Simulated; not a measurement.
# PtS2Cl6, r2SCANh: a self-consistent calculation at fixed positions

Program: an electronic-structure code (development build), plane waves with its own PAW datasets. The cell is a known structure type with other elements put in, at an estimated volume. It was generated, and needn't be a real material.

## Input

Lengths are in Å, energies in eV and positions fractional. Keys for the starting density, mixing and convergence are left out.

```yaml
crystal:
  lattice:
    - [0.0, 4.700518, 4.700518]
    - [4.700518, 0.0, 4.700518]
    - [4.700518, 4.700518, 0.0]
  atoms:
    - { symbol: Pt, position: [0.0, 0.0, 0.0] }
    - { symbol: S, position: [0.25, 0.25, 0.25] }
    - { symbol: S, position: [0.75, 0.75, 0.75] }
    - { symbol: Cl, position: [0.765, 0.235, 0.235] }
    - { symbol: Cl, position: [0.235, 0.765, 0.235] }
    - { symbol: Cl, position: [0.235, 0.765, 0.765] }
    - { symbol: Cl, position: [0.765, 0.235, 0.765] }
    - { symbol: Cl, position: [0.235, 0.235, 0.765] }
    - { symbol: Cl, position: [0.765, 0.765, 0.235] }
kpoints:
  mp_grid: { grid: [2, 2, 2], shift: [0, 0, 0] }
magnetization:
  spin_polarized: false
scf:
  occupations: { method: fermi_dirac, width: 0.0411 }
hamiltonian:
  pseudopotentials: { kind: paw }
  xc: r2scanh
basis:
  ecutwfc: 500
```

## Result

The hybrid ran on the mesh above. Its free energy and density were then corrected to a 4×4×4 mesh, by adding the change that an r2SCAN run showed between the two meshes.

- Free energy: -20843.0282 eV per cell, -2315.8920 eV per atom (its zero depends on the PAW datasets)
- Valence electrons: 72
- k-points at the start of the run: 3
- Spin: not polarised

Electrons near each atom are the smooth valence density's integral over a sphere (radii in Å: Pt 1.40, S 1.32, Cl 1.28). The spheres may overlap, only waves up to 11 Å⁻¹ are summed, and the values aren't ionic charges.

| Atom | Electrons |
|---|---|
| Pt 1 | 17.72 |
| S 2 | 4.62 |
| S 3 | 4.62 |
| Cl 4 | 6.24 |
| Cl 5 | 6.24 |
| Cl 6 | 6.24 |
| Cl 7 | 6.24 |
| Cl 8 | 6.24 |
| Cl 9 | 6.24 |

Long-wave Fourier components of the smooth valence density, as its integral over the cell times exp(-iG·r), in electrons:

| h k l | d, Å | Re | Im |
|---|---|---|---|
| 0 0 1 | 5.428 | 18.2 | 0.00 |
| 0 1 0 | 5.428 | 18.2 | 0.00 |
| 1 0 0 | 5.428 | 18.2 | 0.00 |
| 1 1 1 | 5.428 | 18.2 | 0.00 |
| 0 1 1 | 4.700 | 16.4 | 0.00 |
| 1 0 1 | 4.700 | 16.4 | 0.00 |
| 1 1 0 | 4.700 | 16.4 | 0.00 |
| 0 1 -1 | 3.324 | 9.57 | 0.00 |
| 1 0 -1 | 3.324 | 9.57 | 0.00 |
| 1 1 2 | 3.324 | 9.57 | 0.00 |
| 1 2 1 | 3.324 | 9.57 | 0.00 |
| 1 -1 0 | 3.324 | 9.57 | 0.00 |
| 2 1 1 | 3.324 | 9.57 | 0.00 |
| 0 1 2 | 2.834 | 9.57 | 0.00 |

This state isn't known to be the ground state.
